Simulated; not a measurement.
# Pr4Pb2Zn10, PBE: a self-consistent calculation at fixed positions

Program: an electronic-structure code (development build), plane waves with its own PAW datasets. The cell is disordered. It was generated, and needn't be a real material.

## Input

Lengths are in Å, energies in eV and positions fractional. Keys for the starting density, mixing and convergence are left out.

```yaml
crystal:
  lattice:
    - [7.615282, -0.380927, -0.041724]
    - [-0.262611, 7.576689, -0.908027]
    - [0.653696, -1.290743, 6.228487]
  atoms:
    - { symbol: Pr, position: [0.043617, 0.407599, 0.30479] }
    - { symbol: Pr, position: [0.369076, 0.911279, 0.096014] }
    - { symbol: Pr, position: [0.420041, 0.640318, 0.543261] }
    - { symbol: Pr, position: [0.72291, 0.435288, 0.742819] }
    - { symbol: Pb, position: [0.12604, 0.463414, 0.811536] }
    - { symbol: Pb, position: [0.646982, 0.345007, 0.188455] }
    - { symbol: Zn, position: [0.79593, 0.80158, 0.614185] }
    - { symbol: Zn, position: [0.683186, 0.073164, 0.348641] }
    - { symbol: Zn, position: [0.87941, 0.687665, 0.161869] }
    - { symbol: Zn, position: [0.035856, 0.806456, 0.867131] }
    - { symbol: Zn, position: [0.93602, 0.121042, 0.720015] }
    - { symbol: Zn, position: [0.004001, 0.012792, 0.294619] }
    - { symbol: Zn, position: [0.195338, 0.938536, 0.544291] }
    - { symbol: Zn, position: [0.363943, 0.239568, 0.505505] }
    - { symbol: Zn, position: [0.589101, 0.058358, 0.768066] }
    - { symbol: Zn, position: [0.296773, 0.202274, 0.880142] }
kpoints:
  mp_grid: { grid: [3, 3, 3], shift: [0.0, 0.5, 0.5] }
magnetization:
  spin_polarized: false
scf:
  occupations: { method: fermi_dirac }
  lower_state_search: "off"
hamiltonian:
  pseudopotentials: { kind: paw }
  xc: pbe
basis:
  ecutwfc: 420
```

## Result

- Free energy: -84738.3742 eV per cell, -5296.1484 eV per atom (its zero depends on the PAW datasets)
- Energy extrapolated to zero smearing: -84737.4189 eV per cell
- Valence electrons: 200
- k-points at the start of the run: 14
- Spin: not polarised

Electrons near each atom are the smooth valence density's integral over a sphere (radii in Å: Pr 1.40, Pb 1.40, Zn 1.40). The spheres may overlap, only waves up to 11 Å⁻¹ are summed, and the values aren't ionic charges.

| Atom | Electrons |
|---|---|
| Pr 1 | 10.46 |
| Pr 2 | 10.47 |
| Pr 3 | 10.52 |
| Pr 4 | 10.51 |
| Pb 5 | 12.31 |
| Pb 6 | 12.20 |
| Zn 7 | 11.32 |
| Zn 8 | 11.30 |
| Zn 9 | 11.28 |
| Zn 10 | 11.36 |
| Zn 11 | 11.38 |
| Zn 12 | 11.43 |
| Zn 13 | 11.45 |
| Zn 14 | 11.39 |
| Zn 15 | 11.39 |
| Zn 16 | 11.37 |

Long-wave Fourier components of the smooth valence density, as its integral over the cell times exp(-iG·r), in electrons:

| h k l | d, Å | Re | Im |
|---|---|---|---|
| 1 0 0 | 7.571 | 15.7 | 2.03 |
| 0 1 0 | 7.225 | 21.3 | -12.9 |
| 0 0 1 | 6.037 | -15.1 | 16.4 |
| 0 1 -1 | 5.572 | -9.59 | 1.23 |
| 1 -1 0 | 5.369 | 2.12 | -21.2 |
| 1 1 0 | 5.096 | -5.08 | 14.5 |
| 1 0 1 | 4.929 | 16.8 | -0.96 |
| 1 -1 1 | 4.765 | -21.4 | -9.58 |
| 1 0 -1 | 4.536 | -3.45 | -1.77 |
| 1 1 -1 | 4.253 | -6.02 | 7.98 |
| 0 1 1 | 4.050 | -9.34 | 3.91 |
| 2 0 0 | 3.785 | -1.69 | -0.91 |
| 0 2 -1 | 3.644 | -12.3 | 11.3 |
| 1 1 1 | 3.613 | -15.7 | -7.31 |

This state isn't known to be the ground state.
